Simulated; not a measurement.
# Cs2Cd2Cl6, PBE: a self-consistent calculation at fixed positions

Program: an electronic-structure code (development build), plane waves with its own PAW datasets. The cell is disordered. It was generated, and needn't be a real material.

## Input

Lengths are in Å, energies in eV and positions fractional. Keys for the starting density, mixing and convergence are left out.

```yaml
crystal:
  lattice:
    - [7.539523, 0.189688, 1.014902]
    - [0.34939, 5.784415, 0.220298]
    - [-0.47702, -1.211252, 6.65249]
  atoms:
    - { symbol: Cs, position: [0.234782, 0.744339, 0.88799] }
    - { symbol: Cs, position: [0.772076, 0.881547, 0.589727] }
    - { symbol: Cd, position: [0.077192, 0.308617, 0.179217] }
    - { symbol: Cd, position: [0.458313, 0.072626, 0.255709] }
    - { symbol: Cl, position: [0.619111, 0.412501, 0.88573] }
    - { symbol: Cl, position: [0.814912, 0.629823, 0.105303] }
    - { symbol: Cl, position: [0.796656, 0.053674, 0.087627] }
    - { symbol: Cl, position: [0.928205, 0.389895, 0.765792] }
    - { symbol: Cl, position: [0.518103, 0.412703, 0.54661] }
    - { symbol: Cl, position: [0.198571, 0.262734, 0.545423] }
kpoints:
  mp_grid: { grid: [3, 3, 3], shift: [0.0, 0.5, 0.0] }
magnetization:
  spin_polarized: false
scf:
  occupations: { method: fermi_dirac }
  lower_state_search: "off"
hamiltonian:
  pseudopotentials: { kind: paw }
  xc: pbe
basis:
  ecutwfc: 420
```

## Result

- Free energy: -34330.8190 eV per cell, -3433.0819 eV per atom (its zero depends on the PAW datasets)
- Energy extrapolated to zero smearing: -34330.6971 eV per cell
- Valence electrons: 100
- k-points at the start of the run: 14
- Spin: not polarised

Electrons near each atom are the smooth valence density's integral over a sphere (radii in Å: Cs 1.40, Cd 1.40, Cl 1.28). The spheres may overlap, only waves up to 11 Å⁻¹ are summed, and the values aren't ionic charges.

| Atom | Electrons |
|---|---|
| Cs 1 | 6.70 |
| Cs 2 | 6.70 |
| Cd 3 | 18.58 |
| Cd 4 | 18.59 |
| Cl 5 | 6.20 |
| Cl 6 | 6.23 |
| Cl 7 | 6.22 |
| Cl 8 | 6.22 |
| Cl 9 | 6.23 |
| Cl 10 | 6.19 |

Long-wave Fourier components of the smooth valence density, as its integral over the cell times exp(-iG·r), in electrons:

| h k l | d, Å | Re | Im |
|---|---|---|---|
| 1 0 0 | 7.560 | 1.28 | 0.22 |
| 0 0 1 | 6.690 | 10.1 | -19.7 |
| 0 1 0 | 5.710 | 0.43 | -26.9 |
| 1 0 1 | 5.196 | 2.44 | 6.03 |
| 1 0 -1 | 4.843 | 19.3 | 0.71 |
| 1 1 0 | 4.790 | -25.9 | -4.91 |
| 0 1 -1 | 4.708 | 13.7 | 17.9 |
| 1 -1 0 | 4.354 | -4.32 | 3.94 |
| 1 1 -1 | 4.055 | 6.87 | -37.4 |
| 0 1 1 | 4.051 | -20.6 | -14.3 |
| 1 -1 1 | 3.941 | -7.05 | 9.15 |
| 2 0 0 | 3.780 | 10.3 | -3.39 |
| 1 1 1 | 3.752 | 0.09 | 22.2 |
| 1 -1 -1 | 3.414 | -13.3 | -3.37 |

This state isn't known to be the ground state.
